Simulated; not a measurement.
# Sb2Cd2Br2Se4, BLYP: a self-consistent calculation at fixed positions

Program: an electronic-structure code (development build), plane waves with its own PAW datasets. The cell is a known structure type with other elements put in, at an estimated volume. It was generated, and needn't be a real material.

## Input

Lengths are in Å, energies in eV and positions fractional. Keys for the starting density, mixing and convergence are left out.

```yaml
crystal:
  lattice:
    - [0.0, 4.034641, 0.0]
    - [6.639556, -2.017321, 0.0]
    - [0.192084, 0.0, -9.913855]
  atoms:
    - { symbol: Sb, position: [0.28673, 0.57346, 0.31185] }
    - { symbol: Sb, position: [0.71327, 0.42654, 0.68815] }
    - { symbol: Cd, position: [0.0, 0.0, 0.0] }
    - { symbol: Cd, position: [0.0, 0.0, 0.5] }
    - { symbol: Br, position: [0.36487, 0.72974, 0.92411] }
    - { symbol: Br, position: [0.63513, 0.27026, 0.07589] }
    - { symbol: Se, position: [0.35424, 0.70848, 0.54971] }
    - { symbol: Se, position: [0.64576, 0.29152, 0.45029] }
    - { symbol: Se, position: [0.91539, 0.83078, 0.25877] }
    - { symbol: Se, position: [0.08461, 0.16922, 0.74123] }
kpoints:
  mp_grid: { grid: [5, 3, 2], shift: [0.0, 0.5, 0.0] }
magnetization:
  spin_polarized: false
scf:
  occupations: { method: fermi_dirac, width: 0.0345 }
  lower_state_search: "off"
hamiltonian:
  pseudopotentials: { kind: paw }
  xc: blyp
basis:
  ecutwfc: 420
```

## Result

- Free energy: -57056.9587 eV per cell, -5705.6959 eV per atom (its zero depends on the PAW datasets)
- Energy extrapolated to zero smearing: -57056.9587 eV per cell
- Valence electrons: 148
- k-points at the start of the run: 16
- Spin: not polarised

Electrons near each atom are the smooth valence density's integral over a sphere (radii in Å: Sb 1.40, Cd 1.40, Br 1.40, Se 1.40). The spheres may overlap, only waves up to 11 Å⁻¹ are summed, and the values aren't ionic charges.

| Atom | Electrons |
|---|---|
| Sb 1 | 13.01 |
| Sb 2 | 13.01 |
| Cd 3 | 18.61 |
| Cd 4 | 18.71 |
| Br 5 | 6.06 |
| Br 6 | 6.06 |
| Se 7 | 15.10 |
| Se 8 | 15.10 |
| Se 9 | 15.08 |
| Se 10 | 15.08 |

Long-wave Fourier components of the smooth valence density, as its integral over the cell times exp(-iG·r), in electrons:

| h k l | d, Å | Re | Im |
|---|---|---|---|
| 0 0 1 | 9.914 | -30.0 | 0.00 |
| 0 1 0 | 6.638 | 18.0 | 0.00 |
| 0 1 1 | 5.566 | 34.6 | 0.00 |
| 0 1 -1 | 5.467 | -8.08 | 0.00 |
| 0 0 2 | 4.957 | 18.0 | 0.00 |
| 0 1 2 | 4.009 | 25.0 | 0.00 |
| 0 1 -2 | 3.935 | 28.2 | 0.00 |
| 1 0 0 | 3.860 | 26.9 | 0.00 |
| 1 -1 0 | 3.860 | 26.9 | 0.00 |
| 1 0 1 | 3.604 | 12.7 | 0.00 |
| 1 -1 -1 | 3.604 | 12.7 | 0.00 |
| 1 -1 1 | 3.590 | 7.41 | 0.00 |
| 1 0 -1 | 3.590 | 7.41 | 0.00 |
| 0 2 0 | 3.319 | 1.10 | 0.00 |

This state isn't known to be the ground state.
